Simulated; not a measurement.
# Au2SrSi2, PBE: a self-consistent calculation at fixed positions

Program: an electronic-structure code (development build), plane waves with its own PAW datasets. The cell is a known structure type with other elements put in, then strained and with its atoms displaced. It was generated, and needn't be a real material.

## Input

Lengths are in Å, energies in eV and positions fractional. Keys for the starting density, mixing and convergence are left out.

```yaml
crystal:
  lattice:
    - [-0.003064, 4.323563, 0.003624]
    - [4.32912, -0.003064, 0.004583]
    - [2.157514, 2.15589, -5.184051]
  atoms:
    - { symbol: Au, position: [0.716024, 0.242505, 0.526618] }
    - { symbol: Au, position: [0.204181, 0.761088, 0.484707] }
    - { symbol: Sr, position: [0.995428, 0.063153, 0.995614] }
    - { symbol: Si, position: [0.489754, 0.42396, 0.182281] }
    - { symbol: Si, position: [0.631232, 0.615618, 0.790154] }
kpoints:
  mp_grid: { grid: [5, 5, 4], shift: [0.0, 0.5, 0.5] }
magnetization:
  spin_polarized: false
scf:
  occupations: { method: fermi_dirac }
  lower_state_search: "off"
hamiltonian:
  pseudopotentials: { kind: paw }
  xc: pbe
basis:
  ecutwfc: 420
```

## Result

- Free energy: -31115.7334 eV per cell, -6223.1467 eV per atom (its zero depends on the PAW datasets)
- Energy extrapolated to zero smearing: -31115.7051 eV per cell
- Valence electrons: 56
- k-points at the start of the run: 50
- Spin: not polarised

Electrons near each atom are the smooth valence density's integral over a sphere (radii in Å: Au 1.40, Sr 1.40, Si 1.40). The spheres may overlap, only waves up to 11 Å⁻¹ are summed, and the values aren't ionic charges.

| Atom | Electrons |
|---|---|
| Au 1 | 17.95 |
| Au 2 | 17.92 |
| Sr 3 | 8.16 |
| Si 4 | 3.66 |
| Si 5 | 3.81 |

Long-wave Fourier components of the smooth valence density, as its integral over the cell times exp(-iG·r), in electrons:

| h k l | d, Å | Re | Im |
|---|---|---|---|
| 0 0 1 | 5.188 | -22.5 | 1.49 |
| 0 1 0 | 3.998 | 4.12 | -2.02 |
| 1 0 0 | 3.993 | 3.88 | 1.77 |
| 0 1 1 | 3.992 | 4.64 | -2.22 |
| 1 0 1 | 3.989 | -1.23 | 0.15 |
| 1 -1 0 | 3.061 | -16.4 | -4.84 |
| 1 1 1 | 3.057 | -16.7 | -7.35 |
| 0 1 -1 | 2.705 | -0.07 | -1.82 |
| 1 0 -1 | 2.703 | 5.95 | 0.58 |
| 0 1 2 | 2.699 | -0.20 | -0.97 |
| 1 0 2 | 2.699 | 10.7 | 1.34 |
| 1 -1 1 | 2.637 | 23.3 | 6.15 |
| 1 1 0 | 2.637 | 24.3 | 3.15 |
| 1 -1 -1 | 2.636 | 23.9 | 7.28 |

This state isn't known to be the ground state.
